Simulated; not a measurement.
# B2W4, a composed functional: a self-consistent calculation at fixed positions

Program: an electronic-structure code (development build), plane waves with its own PAW datasets. The cell matches entry 1511333 of the Crystallography Open Database, at 1.001 times its volume per atom.

## Input

Lengths are in Å, energies in eV and positions fractional. Keys for the starting density, mixing and convergence are left out.

```yaml
crystal:
  lattice:
    - [-2.78507037, 2.78507037, 2.37291197]
    - [2.78507037, -2.78507037, 2.37291197]
    - [2.78507037, 2.78507037, -2.37291197]
  atoms:
    - { symbol: B, position: [0.25, 0.25, 0.0] }
    - { symbol: B, position: [0.75, 0.75, 0.0] }
    - { symbol: W, position: [0.6692, 0.1692, 0.8384] }
    - { symbol: W, position: [0.1692, 0.3308, 0.5] }
    - { symbol: W, position: [0.3308, 0.8308, 0.1616] }
    - { symbol: W, position: [0.8308, 0.6692, 0.5] }
kpoints:
  mp_grid: { grid: [5, 5, 5], shift: [0.0, 0.0, 0.0] }
magnetization:
  spin_polarized: false
scf:
  occupations: { method: fermi_dirac }
  lower_state_search: "off"
hamiltonian:
  pseudopotentials: { kind: paw }
  xc: { exchange: r2scan, correlation: pbe }
basis:
  ecutwfc: 500
```

## Result

- Free energy: -41895.6375 eV per cell, -6982.6062 eV per atom (its zero depends on the PAW datasets)
- Energy extrapolated to zero smearing: -41895.5969 eV per cell
- Valence electrons: 62
- k-points at the start of the run: 18
- Spin: not polarised

Electrons near each atom are the smooth valence density's integral over a sphere (radii in Å: B 1.15, W 1.40). The spheres may overlap, only waves up to 11 Å⁻¹ are summed, and the values aren't ionic charges.

| Atom | Electrons |
|---|---|
| B 1 | 3.12 |
| B 2 | 3.12 |
| W 3 | 12.76 |
| W 4 | 12.76 |
| W 5 | 12.76 |
| W 6 | 12.76 |

Long-wave Fourier components of the smooth valence density, as its integral over the cell times exp(-iG·r), in electrons:

| h k l | d, Å | Re | Im |
|---|---|---|---|
| 0 0 1 | 3.939 | -5.22 | 0.00 |
| 1 -1 0 | 3.939 | -5.22 | 0.00 |
| 1 -1 1 | 2.785 | -11.7 | 0.00 |
| 1 -1 -1 | 2.785 | -11.7 | 0.00 |
| 1 1 -1 | 2.373 | 19.4 | 0.00 |
| 0 1 1 | 2.206 | 13.8 | 0.00 |
| 0 1 -2 | 2.206 | -13.8 | 0.00 |
| 1 0 1 | 2.206 | -13.8 | 0.00 |
| 1 0 -2 | 2.206 | 13.8 | 0.00 |
| 1 -2 0 | 2.206 | -13.8 | 0.00 |
| 1 -2 1 | 2.206 | 13.8 | 0.00 |
| 2 -1 -1 | 2.206 | -13.8 | 0.00 |
| 2 -1 0 | 2.206 | 13.8 | 0.00 |
| 0 2 -1 | 2.033 | -4.94 | 0.00 |

This state isn't known to be the ground state.
